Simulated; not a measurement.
# Hf2Ga2Te2, a composed functional: a self-consistent calculation at fixed positions

Program: an electronic-structure code (development build), plane waves with its own PAW datasets. The cell is a known structure type with other elements put in, at an estimated volume. It was generated, and needn't be a real material.

## Input

Lengths are in Å, energies in eV and positions fractional. Keys for the starting density, mixing and convergence are left out.

```yaml
crystal:
  lattice:
    - [3.748766, 0.0, 0.0]
    - [0.0, 3.748766, 0.0]
    - [0.0, 0.0, 9.938826]
  atoms:
    - { symbol: Hf, position: [0.0, 0.5, 0.217] }
    - { symbol: Hf, position: [0.5, 0.0, 0.783] }
    - { symbol: Ga, position: [0.0, 0.0, 0.0] }
    - { symbol: Ga, position: [0.5, 0.5, 0.0] }
    - { symbol: Te, position: [0.0, 0.5, 0.645] }
    - { symbol: Te, position: [0.5, 0.0, 0.355] }
kpoints:
  mp_grid: { grid: [3, 3, 1], shift: [0, 0, 0] }
magnetization:
  spin_polarized: false
scf:
  occupations: { method: methfessel_paxton, width: 0.0611 }
hamiltonian:
  pseudopotentials: { kind: paw }
  xc: { preset: r2scan0, exx: 0.338 }
basis:
  ecutwfc: 500
```

## Result

The hybrid ran on the mesh above. Its free energy and density were then corrected to a 5×5×2 mesh, by adding the change that an r2SCAN run showed between the two meshes.

- Free energy: -53025.1733 eV per cell, -8837.5289 eV per atom (its zero depends on the PAW datasets)
- Valence electrons: 110
- k-points at the start of the run: 3
- Spin: not polarised

Electrons near each atom are the smooth valence density's integral over a sphere (radii in Å: Hf 1.40, Ga 1.40, Te 1.40). The spheres may overlap, only waves up to 11 Å⁻¹ are summed, and the values aren't ionic charges.

| Atom | Electrons |
|---|---|
| Hf 1 | 23.74 |
| Hf 2 | 23.74 |
| Ga 3 | 12.26 |
| Ga 4 | 12.26 |
| Te 5 | 14.25 |
| Te 6 | 14.25 |

Long-wave Fourier components of the smooth valence density, as its integral over the cell times exp(-iG·r), in electrons:

| h k l | d, Å | Re | Im |
|---|---|---|---|
| 0 0 1 | 9.939 | 16.7 | 0.00 |
| 0 0 2 | 4.969 | -24.1 | 0.00 |
| 0 1 1 | 3.508 | 0.00 | 20.1 |
| 0 1 -1 | 3.508 | 0.00 | -20.1 |
| 1 0 1 | 3.508 | 0.00 | -20.1 |
| 1 0 -1 | 3.508 | 0.00 | 20.1 |
| 0 0 3 | 3.313 | 16.1 | 0.00 |
| 0 1 2 | 2.993 | 0.00 | 32.2 |
| 0 1 -2 | 2.993 | 0.00 | -32.2 |
| 1 0 2 | 2.993 | 0.00 | -32.2 |
| 1 0 -2 | 2.993 | 0.00 | 32.2 |
| 1 1 0 | 2.651 | -31.2 | 0.00 |
| 1 -1 0 | 2.651 | -31.2 | 0.00 |
| 1 1 1 | 2.561 | 20.1 | 0.00 |

This state isn't known to be the ground state.
